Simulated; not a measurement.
# Fe2Nb2O8, r2SCAN: a self-consistent calculation at fixed positions

Program: an electronic-structure code (development build), plane waves with its own PAW datasets. The cell matches entry 2002235 of the Crystallography Open Database, at 0.988 times its volume per atom.

## Input

Lengths are in Å, energies in eV and positions fractional. Keys for the starting density, mixing and convergence are left out.

```yaml
crystal:
  lattice:
    - [4.97209, 0.0, 0.0]
    - [0.0, 5.584638, 0.0]
    - [-0.004841, 0.0, 4.618506]
  atoms:
    - { symbol: Fe, position: [0.25, 0.6687, 0.5] }
    - { symbol: Fe, position: [0.75, 0.3313, 0.5] }
    - { symbol: Nb, position: [0.25, 0.1824, 0.0] }
    - { symbol: Nb, position: [0.75, 0.8176, 0.0] }
    - { symbol: O, position: [0.919, 0.116, 0.767] }
    - { symbol: O, position: [0.581, 0.116, 0.233] }
    - { symbol: O, position: [0.081, 0.884, 0.233] }
    - { symbol: O, position: [0.419, 0.884, 0.767] }
    - { symbol: O, position: [0.418, 0.384, 0.738] }
    - { symbol: O, position: [0.082, 0.384, 0.262] }
    - { symbol: O, position: [0.582, 0.616, 0.262] }
    - { symbol: O, position: [0.918, 0.616, 0.738] }
kpoints:
  mp_grid: { grid: [4, 3, 4], shift: [0.0, 0.0, 0.0] }
magnetization:
  spin_polarized: false
scf:
  occupations: { method: fermi_dirac }
  lower_state_search: "off"
hamiltonian:
  pseudopotentials: { kind: paw }
  xc: r2scan
total_charge: -1
basis:
  ecutwfc: 500
```

## Result

- Free energy: -22640.8290 eV per cell, -1886.7358 eV per atom (its zero depends on the PAW datasets)
- Energy extrapolated to zero smearing: -22640.7021 eV per cell
- Valence electrons: 107
- k-points at the start of the run: 20
- Spin: not polarised

Electrons near each atom are the smooth valence density's integral over a sphere (radii in Å: Fe 1.40, Nb 1.40, O 0.95). The spheres may overlap, only waves up to 11 Å⁻¹ are summed, and the values aren't ionic charges.

| Atom | Electrons |
|---|---|
| Fe 1 | 16.21 |
| Fe 2 | 16.21 |
| Nb 3 | 12.22 |
| Nb 4 | 12.22 |
| O 5 | 5.82 |
| O 6 | 5.82 |
| O 7 | 5.82 |
| O 8 | 5.82 |
| O 9 | 5.82 |
| O 10 | 5.82 |
| O 11 | 5.82 |
| O 12 | 5.82 |

Long-wave Fourier components of the smooth valence density, as its integral over the cell times exp(-iG·r), in electrons:

| h k l | d, Å | Re | Im |
|---|---|---|---|
| 0 1 0 | 5.585 | -5.34 | 0.00 |
| 0 0 1 | 4.619 | -7.75 | 0.00 |
| 1 1 0 | 3.714 | 7.16 | 0.00 |
| 1 -1 0 | 3.714 | -7.16 | 0.00 |
| 0 1 1 | 3.559 | 21.0 | 0.00 |
| 0 1 -1 | 3.559 | 21.0 | 0.00 |
| 1 1 -1 | 2.895 | -29.9 | 0.00 |
| 1 -1 -1 | 2.895 | 29.9 | 0.00 |
| 1 1 1 | 2.893 | -29.8 | 0.00 |
| 1 -1 1 | 2.893 | 29.8 | 0.00 |
| 0 2 0 | 2.792 | -15.7 | 0.00 |
| 2 0 0 | 2.486 | -14.5 | 0.00 |
| 1 2 0 | 2.435 | -9.80 | 0.00 |
| 1 -2 0 | 2.435 | 9.80 | 0.00 |

This state isn't known to be the ground state.
